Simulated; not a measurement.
# Eu2N, revPBE: a self-consistent calculation at fixed positions

Program: an electronic-structure code (development build), plane waves with its own PAW datasets. The cell is a crystal's, with a point defect. It was generated, and needn't be a real material.

## Input

Lengths are in Å, energies in eV and positions fractional. Keys for the starting density, mixing and convergence are left out.

```yaml
crystal:
  lattice:
    - [-2.43127, 4.958851, 2.520974]
    - [2.535589, 0.040832, 2.543629]
    - [2.539141, 2.51472, 0.037281]
  atoms:
    - { symbol: Eu, position: [0.016754, 0.004028, 0.990481], spin: 7.0 }
    - { symbol: Eu, position: [0.509342, 0.537381, 0.950577], spin: 7.0 }
    - { symbol: "N", position: [0.753894, 0.329007, 0.461985] }
kpoints:
  mp_grid: { grid: [3, 6, 6], shift: [0.0, 0.5, 0.0] }
magnetization:
  spin_polarized: true
  magnetic_field: -41.01
scf:
  occupations: { method: fermi_dirac }
hamiltonian:
  pseudopotentials: { kind: paw }
  xc: revpbe
basis:
  ecutwfc: 420
```

## Result

- Free energy: -17935.3547 eV per cell, -5978.4516 eV per atom (its zero depends on the PAW datasets)
- Energy extrapolated to zero smearing: -17935.2933 eV per cell
- Valence electrons: 39
- k-points at the start of the run: 54
- Spin: collinear
- Total spin moment of the cell: about -14.9 μB

Electrons near each atom are the smooth valence density's integral over a sphere (radii in Å: Eu 1.40, N 1.02). The spheres may overlap, only waves up to 11 Å⁻¹ are summed, and the values aren't ionic charges. The spin moments are the program's own, from other spheres that don't overlap.

| Atom | Electrons | Spin moment, μB |
|---|---|---|
| Eu 1 | 14.95 | -6.54 |
| Eu 2 | 14.96 | -6.50 |
| N 3 | 4.76 | 0.16 |

Long-wave Fourier components of the smooth valence density, as its integral over the cell times exp(-iG·r), in electrons:

| h k l | d, Å | Re | Im |
|---|---|---|---|
| 1 0 0 | 5.726 | 0.06 | 4.01 |
| 0 1 1 | 3.064 | 0.95 | 3.08 |
| 0 1 0 | 3.035 | -1.45 | -1.10 |
| 1 0 1 | 3.010 | 1.05 | -6.33 |
| 1 1 1 | 2.943 | 15.8 | 0.45 |
| 0 0 1 | 2.886 | 15.0 | 2.62 |
| 1 -1 0 | 2.880 | 15.5 | -0.64 |
| 2 0 0 | 2.863 | 15.0 | -2.87 |
| 1 1 0 | 2.519 | 18.5 | -4.92 |
| 1 -1 -1 | 2.510 | 19.0 | -1.51 |
| 2 0 1 | 2.486 | 18.7 | 0.89 |
| 2 1 1 | 2.323 | -0.90 | -3.51 |
| 1 0 -1 | 2.290 | -0.27 | -1.06 |
| 2 -1 0 | 2.273 | 1.03 | -4.48 |

This state isn't known to be the ground state.
